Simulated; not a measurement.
# Hf4C4, PBE with spin-orbit coupling: a self-consistent calculation at fixed positions

Program: an electronic-structure code (development build), plane waves with its own PAW datasets. The cell is a known structure type with other elements put in, at an estimated volume, with no exact symmetry. It was generated, and needn't be a real material.

## Input

Lengths are in Å, energies in eV and positions fractional. Keys for the starting density, mixing and convergence are left out.

```yaml
crystal:
  lattice:
    - [-2.21506536, -0.06302508, 2.21092014]
    - [2.18251778, -4.57168443, 2.30442171]
    - [2.24217895, 4.50529545, 2.11198357]
  atoms:
    - { symbol: Hf, position: [0.003602, 0.010174, 0.022084] }
    - { symbol: Hf, position: [0.980159, 0.479378, 0.479338] }
    - { symbol: Hf, position: [0.548453, 0.000601, 0.493938] }
    - { symbol: Hf, position: [0.503732, 0.506008, 0.991485] }
    - { symbol: C, position: [0.00271, 0.252166, 0.756759] }
    - { symbol: C, position: [0.997648, 0.754299, 0.269324] }
    - { symbol: C, position: [0.4678, 0.239253, 0.23028] }
    - { symbol: C, position: [0.476778, 0.74528, 0.744243] }
kpoints:
  mp_grid: { grid: [6, 4, 4], shift: [0.0, 0.0, 0.0] }
magnetization:
  noncollinear: true
  spin_orbit: true
scf:
  occupations: { method: fermi_dirac }
hamiltonian:
  pseudopotentials: { kind: paw_fr }
  xc: pbe
basis:
  ecutwfc: 420
```

## Result

- Free energy: -63968.4992 eV per cell, -7996.0624 eV per atom (its zero depends on the PAW datasets)
- Energy extrapolated to zero smearing: -63968.4814 eV per cell
- Valence electrons: 120
- k-points at the start of the run: 52
- Spin: spinor wavefunctions, with every site's spin moment under 0.01 μB

Electrons near each atom are the smooth valence density's integral over a sphere (radii in Å: Hf 1.40, C 1.06). The spheres may overlap, only waves up to 11 Å⁻¹ are summed, and the values aren't ionic charges.

| Atom | Electrons |
|---|---|
| Hf 1 | 24.79 |
| Hf 2 | 24.67 |
| Hf 3 | 24.75 |
| Hf 4 | 24.65 |
| C 5 | 4.08 |
| C 6 | 4.14 |
| C 7 | 4.26 |
| C 8 | 3.96 |

Long-wave Fourier components of the smooth valence density, as its integral over the cell times exp(-iG·r), in electrons:

| h k l | d, Å | Re | Im |
|---|---|---|---|
| 0 1 0 | 5.198 | 0.35 | -3.55 |
| 0 0 1 | 5.097 | -0.01 | -5.56 |
| 0 1 -1 | 4.535 | 0.06 | 3.86 |
| 1 0 0 | 3.128 | 0.77 | 6.74 |
| 0 1 1 | 3.125 | -0.92 | -1.12 |
| 0 2 -1 | 2.744 | 0.11 | -3.36 |
| 1 1 0 | 2.705 | 0.93 | -1.55 |
| 0 1 -2 | 2.700 | 0.55 | 6.65 |
| 1 0 -1 | 2.695 | -1.30 | -2.30 |
| 1 -1 0 | 2.656 | 0.86 | 5.68 |
| 1 0 1 | 2.637 | -0.66 | -11.3 |
| 1 1 -1 | 2.624 | 53.8 | -5.28 |
| 0 2 0 | 2.599 | 53.9 | 0.48 |
| 0 0 2 | 2.549 | 52.7 | 2.58 |

This state isn't known to be the ground state.
